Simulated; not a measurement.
# Al8I4La8, a composed functional: a self-consistent calculation at fixed positions

Program: an electronic-structure code (development build), plane waves with its own PAW datasets. The cell is strained, with displaced atoms. It was generated, and needn't be a real material.

## Input

Lengths are in Å, energies in eV and positions fractional. Keys for the starting density, mixing and convergence are left out.

```yaml
crystal:
  lattice:
    - [6.414793, 3.790098, 0.047193]
    - [-2.182278, 3.866333, 0.056248]
    - [4.280304, 0.212905, 17.15032]
  atoms:
    - { symbol: Al, position: [0.343683, 0.978336, 0.007684] }
    - { symbol: Al, position: [0.797889, 0.474908, 0.016217] }
    - { symbol: Al, position: [0.405106, 0.247083, 0.509745] }
    - { symbol: Al, position: [0.951404, 0.736759, 0.497811] }
    - { symbol: Al, position: [0.103506, 0.238266, 0.488186] }
    - { symbol: Al, position: [0.569555, 0.820883, 0.490183] }
    - { symbol: Al, position: [0.168407, 0.576073, 0.990069] }
    - { symbol: Al, position: [0.685731, 0.018341, 0.97768] }
    - { symbol: I, position: [0.073523, 0.60193, 0.236705] }
    - { symbol: I, position: [0.553347, 0.131484, 0.256609] }
    - { symbol: I, position: [0.470215, 0.865051, 0.755991] }
    - { symbol: I, position: [0.933429, 0.328533, 0.767873] }
    - { symbol: La, position: [0.423003, 0.540472, 0.113429] }
    - { symbol: La, position: [0.973926, 0.108432, 0.123954] }
    - { symbol: La, position: [0.19983, 0.776574, 0.626613] }
    - { symbol: La, position: [0.707091, 0.254088, 0.616342] }
    - { symbol: La, position: [0.299812, 0.680566, 0.372873] }
    - { symbol: La, position: [0.818529, 0.180349, 0.368645] }
    - { symbol: La, position: [0.017554, 0.897319, 0.883401] }
    - { symbol: La, position: [0.532468, 0.442067, 0.882626] }
kpoints:
  mp_grid: { grid: [3, 4, 1], shift: [0.5, 0.0, 0.0] }
magnetization:
  spin_polarized: false
scf:
  occupations: { method: fermi_dirac, width: 0.0859 }
  lower_state_search: "off"
hamiltonian:
  pseudopotentials: { kind: paw }
  xc: { exchange: r2scan, correlation: pbe }
basis:
  ecutwfc: 500
```

## Result

- Free energy: -84560.1779 eV per cell, -4228.0089 eV per atom (its zero depends on the PAW datasets)
- Energy extrapolated to zero smearing: -84560.0734 eV per cell
- Valence electrons: 180
- k-points at the start of the run: 7
- Spin: not polarised

Electrons near each atom are the smooth valence density's integral over a sphere (radii in Å: Al 1.40, I 1.40, La 1.40). The spheres may overlap, only waves up to 11 Å⁻¹ are summed, and the values aren't ionic charges.

| Atom | Electrons |
|---|---|
| Al 1 | 2.40 |
| Al 2 | 2.27 |
| Al 3 | 2.39 |
| Al 4 | 2.22 |
| Al 5 | 2.36 |
| Al 6 | 2.25 |
| Al 7 | 2.33 |
| Al 8 | 2.45 |
| I 9 | 15.26 |
| I 10 | 15.19 |
| I 11 | 15.18 |
| I 12 | 15.21 |
| La 13 | 8.29 |
| La 14 | 8.24 |
| La 15 | 8.18 |
| La 16 | 8.17 |
| La 17 | 8.24 |
| La 18 | 8.18 |
| La 19 | 8.32 |
| La 20 | 8.27 |

Long-wave Fourier components of the smooth valence density, as the integral over the cell of the density times exp(-iG·r), in electrons:

| h k l | d, Å | Re | Im |
|---|---|---|---|
| 0 0 1 | 17.150 | 4.57 | -1.05 |
| 0 0 2 | 8.575 | -38.6 | 4.17 |
| 1 0 1 | 7.298 | -5.24 | -2.23 |
| 1 0 0 | 7.261 | 0.21 | -1.24 |
| 1 0 2 | 6.277 | -5.11 | -3.59 |
| 1 0 -1 | 6.206 | 8.82 | 1.43 |
| 0 0 3 | 5.716 | -5.12 | 2.10 |
| 1 0 3 | 5.077 | -7.98 | 1.24 |
| 1 0 -2 | 5.015 | 5.75 | -0.43 |
| 0 1 0 | 4.415 | 0.47 | -4.09 |
| 0 1 -1 | 4.387 | -1.22 | -4.34 |
| 0 0 4 | 4.287 | 9.30 | -6.67 |
| 0 1 1 | 4.173 | -7.60 | 5.12 |
| 1 0 4 | 4.117 | 0.32 | 6.56 |

This state isn't known to be the ground state.
